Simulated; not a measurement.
# TeO2La2, RPBE with spin-orbit coupling: a self-consistent calculation at fixed positions

Program: an electronic-structure code (development build), plane waves with its own PAW datasets. The cell matches entry 1522145 of the Crystallography Open Database, at 1.005 times its volume per atom.

## Input

Lengths are in Å, energies in eV and positions fractional. Keys for the starting density, mixing and convergence are left out.

```yaml
crystal:
  lattice:
    - [0.0, 4.13036, 0.0]
    - [4.13036, 0.0, 0.0]
    - [2.06518, 2.06518, -6.559529]
  atoms:
    - { symbol: Te, position: [0.0, 0.0, 0.0] }
    - { symbol: O, position: [0.25, 0.75, 0.5] }
    - { symbol: O, position: [0.75, 0.25, 0.5] }
    - { symbol: La, position: [0.34175, 0.34175, 0.3165] }
    - { symbol: La, position: [0.65825, 0.65825, 0.6835] }
kpoints:
  mp_grid: { grid: [5, 5, 3], shift: [0.0, 0.0, 0.0] }
magnetization:
  noncollinear: true
  spin_orbit: true
scf:
  occupations: { method: methfessel_paxton, width: 0.0209 }
hamiltonian:
  pseudopotentials: { kind: paw_fr }
  xc: rpbe
basis:
  ecutwfc: 420
```

## Result

- Free energy: -20669.9391 eV per cell, -4133.9878 eV per atom (its zero depends on the PAW datasets)
- Energy extrapolated to zero smearing: -20669.9391 eV per cell
- Valence electrons: 50
- k-points at the start of the run: 24
- Spin: spinor wavefunctions, with every site's spin moment under 0.01 μB

Electrons near each atom are the smooth valence density's integral over a sphere (radii in Å: Te 1.40, O 0.95, La 1.40). The spheres may overlap, only waves up to 11 Å⁻¹ are summed, and the values aren't ionic charges.

| Atom | Electrons |
|---|---|
| Te 1 | 14.21 |
| O 2 | 5.71 |
| O 3 | 5.71 |
| La 4 | 8.26 |
| La 5 | 8.26 |

Long-wave Fourier components of the smooth valence density, as its integral over the cell times exp(-iG·r), in electrons:

| h k l | d, Å | Re | Im |
|---|---|---|---|
| 0 0 1 | 6.559 | -4.28 | 0.00 |
| 0 1 0 | 3.940 | 5.25 | 0.00 |
| 0 1 1 | 3.940 | 5.25 | 0.00 |
| 1 0 0 | 3.940 | 5.25 | 0.00 |
| 1 0 1 | 3.940 | 5.25 | 0.00 |
| 0 0 2 | 3.280 | 13.6 | 0.00 |
| 0 1 2 | 3.003 | 17.5 | 0.00 |
| 0 1 -1 | 3.003 | 17.5 | 0.00 |
| 1 0 2 | 3.003 | 17.5 | 0.00 |
| 1 0 -1 | 3.003 | 17.5 | 0.00 |
| 1 1 1 | 2.921 | 7.88 | 0.00 |
| 1 -1 0 | 2.921 | 7.88 | 0.00 |
| 1 1 0 | 2.668 | 14.1 | 0.00 |
| 1 1 2 | 2.668 | 14.1 | 0.00 |

This state isn't known to be the ground state.
